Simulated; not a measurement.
# Mn3O8Cd2, PBEsol: a self-consistent calculation at fixed positions

Program: an electronic-structure code (development build), plane waves with its own PAW datasets. The cell is a slab in vacuum. It was generated, and needn't be a real material.

## Input

Lengths are in Å, energies in eV and positions fractional. Keys for the starting density, mixing and convergence are left out.

```yaml
crystal:
  lattice:
    - [6.010671, 0.0, 0.0]
    - [1.525175, -7.475408, 0.0]
    - [0.0, 0.0, 11.119689]
  atoms:
    - { symbol: Mn, position: [0.181907, 0.997709, 0.159874] }
    - { symbol: Mn, position: [0.004671, 0.704088, 0.007837] }
    - { symbol: O, position: [0.284611, 0.764108, 0.085287] }
    - { symbol: O, position: [0.907409, 0.956898, 0.103524] }
    - { symbol: Mn, position: [0.28095, 0.606295, 0.232427] }
    - { symbol: O, position: [0.198692, 0.118735, 0.01615] }
    - { symbol: O, position: [0.824172, 0.294667, 0.024815] }
    - { symbol: O, position: [0.982206, 0.586887, 0.179663] }
    - { symbol: O, position: [0.385139, 0.394868, 0.185615] }
    - { symbol: Cd, position: [0.73489, 0.83179, 0.259978] }
    - { symbol: Cd, position: [0.798617, 0.393162, 0.204431] }
    - { symbol: O, position: [0.451111, 0.002585, 0.210061] }
    - { symbol: O, position: [0.067647, 0.2126, 0.240823] }
kpoints:
  mp_grid: { grid: [3, 3, 1], shift: [0.0, 0.0, 0.0] }
magnetization:
  spin_polarized: false
scf:
  occupations: { method: gaussian, width: 0.0537 }
  lower_state_search: "off"
hamiltonian:
  pseudopotentials: { kind: paw }
  xc: pbesol
basis:
  ecutwfc: 420
```

## Result

- Free energy: -32438.3001 eV per cell, -2495.2539 eV per atom (its zero depends on the PAW datasets)
- Energy extrapolated to zero smearing: -32438.2765 eV per cell
- Valence electrons: 133
- k-points at the start of the run: 5
- Spin: not polarised

Electrons near each atom are the smooth valence density's integral over a sphere (radii in Å: Mn 1.40, O 0.95, Cd 1.40). The spheres may overlap, only waves up to 11 Å⁻¹ are summed, and the values aren't ionic charges.

| Atom | Electrons |
|---|---|
| Mn 1 | 16.08 |
| Mn 2 | 14.05 |
| O 3 | 5.53 |
| O 4 | 5.49 |
| Mn 5 | 15.14 |
| O 6 | 5.29 |
| O 7 | 5.26 |
| O 8 | 5.59 |
| O 9 | 5.47 |
| Cd 10 | 18.74 |
| Cd 11 | 19.05 |
| O 12 | 5.61 |
| O 13 | 5.55 |

Long-wave Fourier components of the smooth valence density, as its integral over the cell times exp(-iG·r), in electrons:

| h k l | d, Å | Re | Im |
|---|---|---|---|
| 0 0 1 | 11.120 | 56.3 | -95.4 |
| 0 1 0 | 7.475 | 0.11 | 17.7 |
| 0 1 1 | 6.204 | 13.2 | 7.96 |
| 0 1 -1 | 6.204 | -7.67 | 3.97 |
| 1 0 0 | 5.889 | 28.5 | -0.83 |
| 0 0 2 | 5.560 | -40.0 | -48.1 |
| 1 0 1 | 5.205 | 26.2 | -18.4 |
| 1 0 -1 | 5.205 | 20.5 | 1.24 |
| 1 1 0 | 5.154 | 2.86 | -5.52 |
| 1 1 1 | 4.676 | 1.17 | -1.93 |
| 1 1 -1 | 4.676 | 17.5 | -2.24 |
| 0 1 2 | 4.461 | 6.34 | -3.56 |
| 0 1 -2 | 4.461 | 8.48 | 1.27 |
| 1 -1 0 | 4.233 | -6.03 | -11.1 |

This state isn't known to be the ground state.
